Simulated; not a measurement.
# Zr4Sn2Zn10, a composed functional: a self-consistent calculation at fixed positions

Program: an electronic-structure code (development build), plane waves with its own PAW datasets. The cell is a known structure type with other elements put in, at an estimated volume. It was generated, and needn't be a real material.

## Input

Lengths are in Å, energies in eV and positions fractional. Keys for the starting density, mixing and convergence are left out.

```yaml
crystal:
  lattice:
    - [4.279134, 0.0, 0.0]
    - [2.139567, -7.876454, 0.0]
    - [0.0, 0.0, -8.588923]
  atoms:
    - { symbol: Zr, position: [0.79365, 0.4127, 0.75] }
    - { symbol: Zr, position: [0.20635, 0.5873, 0.25] }
    - { symbol: Zr, position: [0.0, 0.0, 0.0] }
    - { symbol: Zr, position: [0.0, 0.0, 0.5] }
    - { symbol: Sn, position: [0.44323, 0.11354, 0.75] }
    - { symbol: Sn, position: [0.55677, 0.88646, 0.25] }
    - { symbol: Zn, position: [0.18519, 0.62962, 0.89132] }
    - { symbol: Zn, position: [0.81481, 0.37038, 0.39132] }
    - { symbol: Zn, position: [0.81481, 0.37038, 0.10868] }
    - { symbol: Zn, position: [0.18519, 0.62962, 0.60868] }
    - { symbol: Zn, position: [0.3441, 0.3118, 0.98482] }
    - { symbol: Zn, position: [0.6559, 0.6882, 0.48482] }
    - { symbol: Zn, position: [0.6559, 0.6882, 0.01518] }
    - { symbol: Zn, position: [0.3441, 0.3118, 0.51518] }
    - { symbol: Zn, position: [0.60207, 0.79586, 0.75] }
    - { symbol: Zn, position: [0.39793, 0.20414, 0.25] }
kpoints:
  mp_grid: { grid: [4, 3, 2], shift: [0.5, 0.0, 0.0] }
magnetization:
  spin_polarized: false
scf:
  occupations: { method: fermi_dirac }
  lower_state_search: "off"
hamiltonian:
  pseudopotentials: { kind: paw }
  xc:
    exchange: { pbe: { weight: 1.0, kappa: 0.975, mu: 0.1816 } }
    correlation: pbe
basis:
  ecutwfc: 420
```

## Result

- Free energy: -61672.6294 eV per cell, -3854.5393 eV per atom (its zero depends on the PAW datasets)
- Energy extrapolated to zero smearing: -61672.5186 eV per cell
- Valence electrons: 196
- k-points at the start of the run: 12
- Spin: not polarised

Electrons near each atom are the smooth valence density's integral over a sphere (radii in Å: Zr 1.40, Sn 1.40, Zn 1.40). The spheres may overlap, only waves up to 11 Å⁻¹ are summed, and the values aren't ionic charges.

| Atom | Electrons |
|---|---|
| Zr 1 | 9.90 |
| Zr 2 | 9.90 |
| Zr 3 | 9.77 |
| Zr 4 | 9.77 |
| Sn 5 | 12.52 |
| Sn 6 | 12.52 |
| Zn 7 | 11.52 |
| Zn 8 | 11.52 |
| Zn 9 | 11.52 |
| Zn 10 | 11.52 |
| Zn 11 | 11.61 |
| Zn 12 | 11.61 |
| Zn 13 | 11.61 |
| Zn 14 | 11.61 |
| Zn 15 | 11.47 |
| Zn 16 | 11.47 |

Long-wave Fourier components of the smooth valence density, as its integral over the cell times exp(-iG·r), in electrons:

| h k l | d, Å | Re | Im |
|---|---|---|---|
| 0 1 0 | 7.877 | -19.3 | 0.00 |
| 0 1 1 | 5.805 | -11.0 | 0.00 |
| 0 1 -1 | 5.805 | 11.0 | 0.00 |
| 0 0 2 | 4.295 | 6.25 | 0.00 |
| 1 0 0 | 4.130 | -20.9 | 0.00 |
| 1 1 0 | 4.130 | -20.9 | 0.00 |
| 0 2 0 | 3.938 | -20.7 | 0.00 |
| 0 1 2 | 3.770 | -12.0 | 0.00 |
| 0 1 -2 | 3.770 | -12.0 | 0.00 |
| 1 0 1 | 3.722 | 6.17 | 0.00 |
| 1 0 -1 | 3.722 | -6.17 | 0.00 |
| 1 1 1 | 3.722 | -6.17 | 0.00 |
| 1 1 -1 | 3.722 | 6.17 | 0.00 |
| 0 2 1 | 3.580 | 16.7 | 0.00 |

This state isn't known to be the ground state.
